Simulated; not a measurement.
# Pb, r2SCAN: a self-consistent calculation at fixed positions

Program: an electronic-structure code (development build), plane waves with its own PAW datasets. The cell is a known structure type with other elements put in, at an estimated volume. It was generated, and needn't be a real material.

## Input

Lengths are in Å, energies in eV and positions fractional. Keys for the starting density, mixing and convergence are left out.

```yaml
crystal:
  lattice:
    - [-2.127666, 2.127666, 2.127666]
    - [2.127666, -2.127666, 2.127666]
    - [2.127666, 2.127666, -2.127666]
  atoms:
    - { symbol: Pb, position: [0.0, 0.0, 0.0] }
kpoints:
  mp_grid: { grid: [6, 6, 6], shift: [0.5, 0.5, 0.5] }
magnetization:
  spin_polarized: false
scf:
  occupations: { method: fermi_dirac }
  lower_state_search: "off"
hamiltonian:
  pseudopotentials: { kind: paw }
  xc: r2scan
basis:
  ecutwfc: 500
```

## Result

- Free energy: -11920.6672 eV per cell, -11920.6672 eV per atom (its zero depends on the PAW datasets)
- Energy extrapolated to zero smearing: -11920.6507 eV per cell
- Valence electrons: 14
- k-points at the start of the run: 14
- Spin: not polarised

Electrons near each atom are the smooth valence density's integral over a sphere (radii in Å: Pb 1.40). The spheres may overlap, only waves up to 11 Å⁻¹ are summed, and the values aren't ionic charges.

| Atom | Electrons |
|---|---|
| Pb 1 | 11.87 |

Long-wave Fourier components of the smooth valence density, as its integral over the cell times exp(-iG·r), in electrons:

| h k l | d, Å | Re | Im |
|---|---|---|---|
| 0 0 1 | 3.009 | 7.46 | 0.00 |
| 0 1 0 | 3.009 | 7.46 | 0.00 |
| 0 1 -1 | 3.009 | 7.46 | 0.00 |
| 1 0 0 | 3.009 | 7.46 | 0.00 |
| 1 0 -1 | 3.009 | 7.46 | 0.00 |
| 1 -1 0 | 3.009 | 7.46 | 0.00 |
| 1 1 -1 | 2.128 | 4.76 | 0.00 |
| 1 -1 1 | 2.128 | 4.76 | 0.00 |
| 1 -1 -1 | 2.128 | 4.76 | 0.00 |
| 0 1 1 | 1.737 | 3.27 | 0.00 |
| 0 1 -2 | 1.737 | 3.27 | 0.00 |
| 0 2 -1 | 1.737 | 3.27 | 0.00 |
| 1 0 1 | 1.737 | 3.27 | 0.00 |
| 1 0 -2 | 1.737 | 3.27 | 0.00 |

This state isn't known to be the ground state.
